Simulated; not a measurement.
# LaSi2Os2, r2SCAN: a self-consistent calculation at fixed positions

Program: an electronic-structure code (development build), plane waves with its own PAW datasets. The cell is a known structure type with other elements put in, at an estimated volume. It was generated, and needn't be a real material.

## Input

Lengths are in Å, energies in eV and positions fractional. Keys for the starting density, mixing and convergence are left out.

```yaml
crystal:
  lattice:
    - [0.0, 4.097171, 0.0]
    - [4.097171, 0.0, 0.0]
    - [2.048585, 2.048585, -5.139308]
  atoms:
    - { symbol: La, position: [0.0, 0.0, 0.0] }
    - { symbol: Si, position: [0.38, 0.38, 0.24] }
    - { symbol: Si, position: [0.62, 0.62, 0.76] }
    - { symbol: Os, position: [0.75, 0.25, 0.5] }
    - { symbol: Os, position: [0.25, 0.75, 0.5] }
kpoints:
  mp_grid: { grid: [5, 5, 4], shift: [0.5, 0.5, 0.0] }
magnetization:
  spin_polarized: false
scf:
  occupations: { method: cold, width: 0.0192 }
  lower_state_search: "off"
hamiltonian:
  pseudopotentials: { kind: paw }
  xc: r2scan
basis:
  ecutwfc: 500
```

## Result

- Free energy: -30341.4482 eV per cell, -6068.2896 eV per atom (its zero depends on the PAW datasets)
- Energy extrapolated to zero smearing: -30341.4482 eV per cell
- Valence electrons: 51
- k-points at the start of the run: 33
- Spin: not polarised

Electrons near each atom are the smooth valence density's integral over a sphere (radii in Å: La 1.40, Si 1.40, Os 1.40). The spheres may overlap, only waves up to 11 Å⁻¹ are summed, and the values aren't ionic charges.

| Atom | Electrons |
|---|---|
| La 1 | 8.29 |
| Si 2 | 4.01 |
| Si 3 | 4.01 |
| Os 4 | 15.08 |
| Os 5 | 15.08 |

Long-wave Fourier components of the smooth valence density, as its integral over the cell times exp(-iG·r), in electrons:

| h k l | d, Å | Re | Im |
|---|---|---|---|
| 0 0 1 | 5.139 | -18.4 | 0.00 |
| 0 1 0 | 3.806 | 3.00 | 0.00 |
| 1 0 0 | 3.806 | 3.00 | 0.00 |
| 0 1 1 | 3.806 | 3.00 | 0.00 |
| 1 0 1 | 3.806 | 3.00 | 0.00 |
| 1 1 1 | 2.897 | -11.9 | 0.00 |
| 1 -1 0 | 2.897 | -11.9 | 0.00 |
| 0 1 2 | 2.628 | 3.98 | 0.00 |
| 0 1 -1 | 2.628 | 3.98 | 0.00 |
| 1 0 2 | 2.628 | 3.98 | 0.00 |
| 1 0 -1 | 2.628 | 3.98 | 0.00 |
| 0 0 2 | 2.570 | 16.6 | 0.00 |
| 1 1 0 | 2.524 | 17.7 | 0.00 |
| 1 1 2 | 2.524 | 17.7 | 0.00 |

This state isn't known to be the ground state.
